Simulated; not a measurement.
# KSc2Se6, PBE with spin-orbit coupling: a self-consistent calculation at fixed positions

Program: an electronic-structure code (development build), plane waves with its own PAW datasets. The cell is a known structure type with other elements put in, at an estimated volume. It was generated, and needn't be a real material.

## Input

Lengths are in Å, energies in eV and positions fractional. Keys for the starting density, mixing and convergence are left out.

```yaml
crystal:
  lattice:
    - [0.0, 5.416681, 0.0]
    - [3.95854, 0.0, 0.0]
    - [1.97927, 2.70834, -10.567675]
  atoms:
    - { symbol: K, position: [0.0, 0.0, 0.0] }
    - { symbol: Sc, position: [0.32085, 0.82085, 0.3583] }
    - { symbol: Sc, position: [0.67915, 0.17915, 0.6417] }
    - { symbol: Se, position: [0.2264, 0.2264, 0.5472] }
    - { symbol: Se, position: [0.7736, 0.7736, 0.4528] }
    - { symbol: Se, position: [0.6378, 0.39514, 0.20972] }
    - { symbol: Se, position: [0.15248, 0.39514, 0.20972] }
    - { symbol: Se, position: [0.3622, 0.60486, 0.79028] }
    - { symbol: Se, position: [0.84752, 0.60486, 0.79028] }
kpoints:
  mp_grid: { grid: [4, 5, 2], shift: [0.5, 0.0, 0.5] }
magnetization:
  noncollinear: true
  spin_orbit: true
scf:
  occupations: { method: fermi_dirac }
hamiltonian:
  pseudopotentials: { kind: paw_fr }
  xc: pbe
total_charge: 1
basis:
  ecutwfc: 420
```

## Result

- Free energy: -38641.9203 eV per cell, -4293.5467 eV per atom (its zero depends on the PAW datasets)
- Energy extrapolated to zero smearing: -38641.8034 eV per cell
- Valence electrons: 126
- k-points at the start of the run: 20
- Spin: spinor wavefunctions, with every site's spin moment under 0.01 μB

Electrons near each atom are the smooth valence density's integral over a sphere (radii in Å: K 1.40, Sc 1.40, Se 1.40). The spheres may overlap, only waves up to 11 Å⁻¹ are summed, and the values aren't ionic charges.

| Atom | Electrons |
|---|---|
| K 1 | 7.85 |
| Sc 2 | 9.36 |
| Sc 3 | 9.36 |
| Se 4 | 14.87 |
| Se 5 | 14.87 |
| Se 6 | 14.84 |
| Se 7 | 14.84 |
| Se 8 | 14.84 |
| Se 9 | 14.84 |

Long-wave Fourier components of the smooth valence density, as its integral over the cell times exp(-iG·r), in electrons:

| h k l | d, Å | Re | Im |
|---|---|---|---|
| 0 0 1 | 10.568 | -18.7 | 0.00 |
| 0 0 2 | 5.284 | -21.9 | 0.00 |
| 1 0 0 | 5.247 | 1.64 | 0.00 |
| 1 0 1 | 5.247 | 1.64 | 0.00 |
| 1 0 -1 | 4.294 | 11.7 | 0.00 |
| 1 0 2 | 4.294 | 11.7 | 0.00 |
| 0 1 0 | 3.891 | -23.1 | 0.00 |
| 0 1 1 | 3.891 | -23.1 | 0.00 |
| 0 0 3 | 3.523 | -29.3 | 0.00 |
| 0 1 2 | 3.451 | 0.48 | 0.00 |
| 0 1 -1 | 3.451 | 0.48 | 0.00 |
| 1 0 3 | 3.332 | 12.5 | 0.00 |
| 1 0 -2 | 3.332 | 12.5 | 0.00 |
| 1 1 1 | 3.196 | 17.0 | 0.00 |

This state isn't known to be the ground state.
